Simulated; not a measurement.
# Ag4Li8Pb4, a composed functional: a self-consistent calculation at fixed positions

Program: an electronic-structure code (development build), plane waves with its own PAW datasets. The cell is a slab in vacuum. It was generated, and needn't be a real material.

## Input

Lengths are in Å, energies in eV and positions fractional. Keys for the starting density, mixing and convergence are left out.

```yaml
crystal:
  lattice:
    - [4.612239, 0.0, 0.0]
    - [-2.227933, 4.028312, 0.0]
    - [0.0, 0.0, 31.34179685]
  atoms:
    - { symbol: Ag, position: [0.029685, 0.94342, 0.35973824] }
    - { symbol: Ag, position: [0.384278, 0.66661, 0.49005861] }
    - { symbol: Ag, position: [0.759251, 0.299753, 0.59225235] }
    - { symbol: Ag, position: [0.038401, 0.958135, 0.72879666] }
    - { symbol: Li, position: [0.429996, 0.547209, 0.29299572] }
    - { symbol: Li, position: [0.638801, 0.27578, 0.42286259] }
    - { symbol: Li, position: [0.173075, 0.997186, 0.55096532] }
    - { symbol: Li, position: [0.349413, 0.522833, 0.66222083] }
    - { symbol: Pb, position: [0.045516, 0.968762, 0.27120334] }
    - { symbol: Pb, position: [0.366777, 0.586127, 0.38181252] }
    - { symbol: Pb, position: [0.764224, 0.373831, 0.51535803] }
    - { symbol: Pb, position: [0.075502, 0.945308, 0.63345277] }
    - { symbol: Li, position: [0.648275, 0.269199, 0.33476648] }
    - { symbol: Li, position: [0.085737, 0.976202, 0.45259648] }
    - { symbol: Li, position: [0.34338, 0.599027, 0.57124604] }
    - { symbol: Li, position: [0.642911, 0.240898, 0.68249338] }
kpoints:
  mp_grid: { grid: [5, 5, 1], shift: [0.0, 0.0, 0.0] }
magnetization:
  spin_polarized: false
scf:
  occupations: { method: fermi_dirac }
  lower_state_search: "off"
hamiltonian:
  pseudopotentials: { kind: paw }
  xc: { exchange: r2scan, correlation: pbesol }
efield:
  axis: 3
  dipole_correction: true
basis:
  ecutwfc: 500
```

## Result

- Free energy: -79834.7731 eV per cell, -4989.6733 eV per atom (its zero depends on the PAW datasets)
- Energy extrapolated to zero smearing: -79834.6590 eV per cell
- Valence electrons: 156
- k-points at the start of the run: 13
- Spin: not polarised

Electrons near each atom are the smooth valence density's integral over a sphere (radii in Å: Ag 1.40, Li 1.40, Pb 1.40). The spheres may overlap, only waves up to 11 Å⁻¹ are summed, and the values aren't ionic charges.

| Atom | Electrons |
|---|---|
| Ag 1 | 18.24 |
| Ag 2 | 18.19 |
| Ag 3 | 18.31 |
| Ag 4 | 17.90 |
| Li 5 | 2.87 |
| Li 6 | 2.66 |
| Li 7 | 2.90 |
| Li 8 | 2.73 |
| Pb 9 | 12.04 |
| Pb 10 | 12.21 |
| Pb 11 | 12.36 |
| Pb 12 | 12.23 |
| Li 13 | 2.73 |
| Li 14 | 2.57 |
| Li 15 | 2.86 |
| Li 16 | 2.60 |

Long-wave Fourier components of the smooth valence density, as the integral over the cell of the density times exp(-iG·r), in electrons:

| h k l | d, Å | Re | Im |
|---|---|---|---|
| 0 0 1 | 31.342 | -101 | 1.61 |
| 0 0 2 | 15.671 | 5.46 | -1.10 |
| 0 0 3 | 10.447 | 25.5 | 3.62 |
| 0 0 4 | 7.835 | -0.18 | -12.7 |
| 0 0 5 | 6.268 | -10.5 | 19.3 |
| 0 0 6 | 5.224 | 0.64 | -11.5 |
| 0 0 7 | 4.477 | -15.1 | -7.26 |
| 1 0 0 | 4.036 | 25.6 | -8.48 |
| 0 1 0 | 4.028 | 17.7 | 7.13 |
| 1 0 1 | 4.003 | -12.0 | 7.96 |
| 1 0 -1 | 4.003 | 8.14 | -5.27 |
| 0 1 1 | 3.995 | 16.7 | 1.79 |
| 0 1 -1 | 3.995 | -5.68 | -5.88 |
| 1 -1 0 | 3.969 | 18.3 | -14.3 |

This state isn't known to be the ground state.
